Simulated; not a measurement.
# TmInNi4, PBE: a self-consistent calculation at fixed positions

Program: an electronic-structure code (development build), plane waves with its own PAW datasets. The cell is strained, with displaced atoms. It was generated, and needn't be a real material.

## Input

Lengths are in Å, energies in eV and positions fractional. Keys for the starting density, mixing and convergence are left out.

```yaml
crystal:
  lattice:
    - [0.070608, 3.642062, 3.499053]
    - [3.51739, 0.08849, 3.481171]
    - [3.533718, 3.640508, 0.072163]
  atoms:
    - { symbol: Tm, position: [0.735212, 0.754063, 0.735237] }
    - { symbol: In, position: [0.947639, 0.945637, 0.054326] }
    - { symbol: Ni, position: [0.377937, 0.377048, 0.404112] }
    - { symbol: Ni, position: [0.813671, 0.403734, 0.407255] }
    - { symbol: Ni, position: [0.325602, 0.400043, 0.842675] }
    - { symbol: Ni, position: [0.360115, 0.849597, 0.397117] }
kpoints:
  mp_grid: { grid: [5, 5, 5], shift: [0.0, 0.0, 0.0] }
magnetization:
  spin_polarized: false
scf:
  occupations: { method: fermi_dirac }
  lower_state_search: "off"
hamiltonian:
  pseudopotentials: { kind: paw }
  xc: pbe
basis:
  ecutwfc: 420
```

## Result

- Free energy: -41868.4760 eV per cell, -6978.0793 eV per atom (its zero depends on the PAW datasets)
- Energy extrapolated to zero smearing: -41868.2083 eV per cell
- Valence electrons: 108
- k-points at the start of the run: 63
- Spin: not polarised

Electrons near each atom are the smooth valence density's integral over a sphere (radii in Å: Tm 1.40, In 1.40, Ni 1.38). The spheres may overlap, only waves up to 11 Å⁻¹ are summed, and the values aren't ionic charges.

| Atom | Electrons |
|---|---|
| Tm 1 | 21.08 |
| In 2 | 11.66 |
| Ni 3 | 17.95 |
| Ni 4 | 17.99 |
| Ni 5 | 18.02 |
| Ni 6 | 17.98 |

Long-wave Fourier components of the smooth valence density, as its integral over the cell times exp(-iG·r), in electrons:

| h k l | d, Å | Re | Im |
|---|---|---|---|
| 1 1 1 | 4.144 | -16.8 | -1.20 |
| 1 0 0 | 4.035 | -14.6 | -0.72 |
| 0 0 1 | 4.032 | -22.1 | 1.49 |
| 0 1 0 | 4.010 | -17.7 | 5.39 |
| 1 0 1 | 3.595 | 5.23 | -1.48 |
| 0 1 1 | 3.489 | 0.74 | -2.48 |
| 1 1 0 | 3.453 | -5.51 | 4.71 |
| 1 1 2 | 2.535 | 22.6 | -1.12 |
| 2 1 1 | 2.522 | 17.0 | 15.8 |
| 1 -1 0 | 2.474 | 20.6 | 1.26 |
| 1 2 1 | 2.473 | 19.0 | 5.39 |
| 0 1 -1 | 2.460 | 19.6 | 5.30 |
| 1 0 -1 | 2.436 | 20.1 | 0.56 |
| 2 1 2 | 2.188 | 9.29 | 29.5 |

This state isn't known to be the ground state.
